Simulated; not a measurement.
# NiCl2, a composed functional: a self-consistent calculation at fixed positions

Program: an electronic-structure code (development build), plane waves with its own PAW datasets. The cell is strained, with displaced atoms. It was generated, and needn't be a real material.

## Input

Lengths are in Å, energies in eV and positions fractional. Keys for the starting density, mixing and convergence are left out.

```yaml
crystal:
  lattice:
    - [3.519937, -0.050252, 0.009457]
    - [-1.803488, 3.087518, 0.001291]
    - [0.044436, -2.030255, 5.702411]
  atoms:
    - { symbol: Ni, position: [0.056118, 0.038179, 0.031177], spin: 2.0 }
    - { symbol: Cl, position: [0.279361, 0.576426, 0.745496] }
    - { symbol: Cl, position: [0.779889, 0.514419, 0.248932] }
kpoints:
  mp_grid: { grid: [6, 6, 3], shift: [0, 0, 0] }
magnetization:
  spin_polarized: true
scf:
  occupations: { method: fermi_dirac }
hamiltonian:
  pseudopotentials: { kind: paw }
  xc:
    exchange: pbe
    correlation: pbe
    exx: { coeff: 0.401, omega: 0.236 }
basis:
  ecutwfc: 420
```

## Result

- Free energy: -8002.0433 eV per cell, -2667.3478 eV per atom (its zero depends on the PAW datasets)
- Energy extrapolated to zero smearing: -8002.0433 eV per cell
- Valence electrons: 32
- k-points at the start of the run: 56
- Spin: collinear
- Total spin moment of the cell: about 2.0 μB

Electrons near each atom are the smooth valence density's integral over a sphere (radii in Å: Ni 1.38, Cl 1.28). The spheres may overlap, only waves up to 11 Å⁻¹ are summed, and the values aren't ionic charges. The spin moments are the program's own, from other spheres that don't overlap.

| Atom | Electrons | Spin moment, μB |
|---|---|---|
| Ni 1 | 17.01 | 1.78 |
| Cl 2 | 6.23 | 0.10 |
| Cl 3 | 6.31 | 0.10 |

Long-wave Fourier components of the smooth valence density, as its integral over the cell times exp(-iG·r), in electrons:

| h k l | d, Å | Re | Im |
|---|---|---|---|
| 0 0 1 | 5.706 | 15.8 | -3.07 |
| 1 -1 0 | 3.039 | 12.0 | -1.66 |
| 0 1 -1 | 3.011 | 14.8 | -1.01 |
| 1 0 0 | 2.972 | 12.5 | -4.61 |
| 1 -1 1 | 2.908 | 6.02 | -4.83 |
| 0 1 0 | 2.886 | 6.55 | -1.29 |
| 0 0 2 | 2.853 | 5.60 | -5.27 |
| 1 0 -1 | 2.837 | 6.56 | -0.73 |
| 1 -1 -1 | 2.502 | 17.1 | 1.43 |
| 0 1 -2 | 2.485 | 16.7 | 0.33 |
| 1 0 1 | 2.472 | 15.2 | -7.18 |
| 1 -1 2 | 2.297 | 10.9 | -5.52 |
| 0 1 1 | 2.287 | 9.63 | -4.64 |
| 1 0 -2 | 2.255 | 11.4 | 0.45 |

This state isn't known to be the ground state.
